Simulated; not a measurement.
# Ho2Te2, r2SCAN +U: a self-consistent calculation at fixed positions

Program: an electronic-structure code (development build), plane waves with its own PAW datasets. The cell is a known structure type with other elements put in, at an estimated volume. It was generated, and needn't be a real material.

## Input

Lengths are in Å, energies in eV and positions fractional. Keys for the starting density, mixing and convergence are left out.

```yaml
crystal:
  lattice:
    - [0.0, 6.49782716, 6.49782716]
    - [3.24891358, 0.0, 3.24891358]
    - [3.24891358, 3.24891358, 0.0]
  atoms:
    - { symbol: Ho, position: [0.25, 0.5, 0.5], spin: 4.0 }
    - { symbol: Ho, position: [0.75, 0.5, 0.5], spin: -4.0 }
    - { symbol: Te, position: [0.0, 0.0, 0.0] }
    - { symbol: Te, position: [0.5, 0.0, 0.0] }
kpoints:
  mp_grid: { grid: [3, 5, 5], shift: [0.5, 0.0, 0.0] }
magnetization:
  spin_polarized: true
scf:
  occupations: { method: fermi_dirac }
hamiltonian:
  pseudopotentials: { kind: paw }
  xc: r2scan
  hubbard:
    projectors: all-electron-ortho-atomic
    sites: [{ species: Ho, l: f, u_eff: 2.69 }]
basis:
  ecutwfc: 500
```

## Result

- Free energy: -36660.2510 eV per cell, -9165.0627 eV per atom (its zero depends on the PAW datasets)
- Energy extrapolated to zero smearing: -36660.2167 eV per cell
- Valence electrons: 74
- k-points at the start of the run: 38 (the crystal's symmetry wasn't imposed)
- Spin: collinear
- Total spin moment of the cell: about 0.0 μB

Electrons near each atom are the smooth valence density's integral over a sphere (radii in Å: Ho 1.40, Te 1.40). The spheres may overlap, only waves up to 11 Å⁻¹ are summed, and the values aren't ionic charges. The spin moments are the program's own, from other spheres that don't overlap.

| Atom | Electrons | Spin moment, μB |
|---|---|---|
| Ho 1 | 18.87 | 3.10 |
| Ho 2 | 18.87 | -3.10 |
| Te 3 | 14.26 | 0.00 |
| Te 4 | 14.26 | 0.00 |

Long-wave Fourier components of the smooth valence density, as its integral over the cell times exp(-iG·r), in electrons:

| h k l | d, Å | Re | Im |
|---|---|---|---|
| 0 0 1 | 3.752 | -8.54 | 0.00 |
| 0 1 0 | 3.752 | -8.54 | 0.00 |
| 2 0 0 | 3.752 | -8.54 | 0.00 |
| 2 1 1 | 3.752 | -8.55 | 0.00 |
| 0 1 1 | 3.249 | 48.9 | 0.00 |
| 2 0 1 | 3.249 | 48.9 | 0.00 |
| 2 1 0 | 3.249 | 48.9 | 0.00 |
| 0 1 -1 | 2.297 | 36.3 | 0.00 |
| 2 0 -1 | 2.297 | 36.3 | 0.00 |
| 2 1 2 | 2.297 | 36.4 | 0.00 |
| 2 2 1 | 2.297 | 36.4 | 0.00 |
| 2 -1 0 | 2.297 | 36.3 | 0.00 |
| 4 1 1 | 2.297 | 36.3 | 0.00 |
| 0 1 2 | 1.959 | -7.20 | 0.00 |

This state isn't known to be the ground state. An open f shell has many self-consistent states, and a run often ends in a higher one.
